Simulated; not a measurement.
# Pd4As4Se4, r2SCAN: a self-consistent calculation at fixed positions

Program: an electronic-structure code (development build), plane waves with its own PAW datasets. The cell is a slab in vacuum. It was generated, and needn't be a real material.

## Input

Lengths are in Å, energies in eV and positions fractional. Keys for the starting density, mixing and convergence are left out.

```yaml
crystal:
  lattice:
    - [6.224651, 0.0, 0.0]
    - [0.005343, 6.176134, 0.0]
    - [0.0, 0.0, 21.45561188]
  atoms:
    - { symbol: Pd, position: [0.017146, 0.99113, 0.56321616] }
    - { symbol: Pd, position: [0.507551, 0.490227, 0.57624657] }
    - { symbol: Pd, position: [0.037305, 0.489552, 0.42862587] }
    - { symbol: Pd, position: [0.494125, 0.016597, 0.41893507] }
    - { symbol: As, position: [0.601054, 0.636479, 0.46159013] }
    - { symbol: As, position: [0.122232, 0.897813, 0.39616675] }
    - { symbol: As, position: [0.420862, 0.11812, 0.54428909] }
    - { symbol: As, position: [0.860091, 0.40162, 0.60351831] }
    - { symbol: Se, position: [0.370838, 0.389892, 0.40471556] }
    - { symbol: Se, position: [0.882708, 0.093525, 0.46535722] }
    - { symbol: Se, position: [0.621526, 0.895622, 0.60383325] }
    - { symbol: Se, position: [0.104844, 0.580607, 0.5367392] }
kpoints:
  mp_grid: { grid: [3, 3, 1], shift: [0.5, 0.0, 0.0] }
magnetization:
  spin_polarized: false
scf:
  occupations: { method: methfessel_paxton, width: 0.1383 }
  lower_state_search: "off"
hamiltonian:
  pseudopotentials: { kind: paw }
  xc: r2scan
efield:
  axis: 3
  dipole_correction: true
basis:
  ecutwfc: 500
```

## Result

- Free energy: -69313.2097 eV per cell, -5776.1008 eV per atom (its zero depends on the PAW datasets)
- Energy extrapolated to zero smearing: -69313.2075 eV per cell
- Valence electrons: 196
- k-points at the start of the run: 5
- Spin: not polarised

Electrons near each atom are the smooth valence density's integral over a sphere (radii in Å: Pd 1.40, As 1.40, Se 1.40). The spheres may overlap, only waves up to 11 Å⁻¹ are summed, and the values aren't ionic charges.

| Atom | Electrons |
|---|---|
| Pd 1 | 17.26 |
| Pd 2 | 17.37 |
| Pd 3 | 17.42 |
| Pd 4 | 17.30 |
| As 5 | 13.88 |
| As 6 | 13.89 |
| As 7 | 14.08 |
| As 8 | 13.99 |
| Se 9 | 15.30 |
| Se 10 | 15.14 |
| Se 11 | 15.09 |
| Se 12 | 15.12 |

Long-wave Fourier components of the smooth valence density, as the integral over the cell of the density times exp(-iG·r), in electrons:

| h k l | d, Å | Re | Im |
|---|---|---|---|
| 0 0 1 | 21.456 | -173 | 0.09 |
| 0 0 2 | 10.728 | 112 | -0.03 |
| 0 0 3 | 7.152 | -36.2 | -0.04 |
| 1 0 0 | 6.225 | -3.22 | -2.37 |
| 0 1 0 | 6.176 | 0.60 | -2.88 |
| 1 0 1 | 5.978 | -15.8 | 0.35 |
| 1 0 -1 | 5.978 | 19.3 | 4.15 |
| 0 1 1 | 5.935 | -0.74 | 0.16 |
| 0 1 -1 | 5.935 | 0.24 | 5.26 |
| 1 0 2 | 5.384 | 27.2 | 0.92 |
| 1 0 -2 | 5.384 | -23.2 | -4.43 |
| 0 0 4 | 5.364 | -29.9 | -0.24 |
| 0 1 2 | 5.353 | 0.33 | 1.36 |
| 0 1 -2 | 5.353 | -1.34 | -5.57 |

This state isn't known to be the ground state.
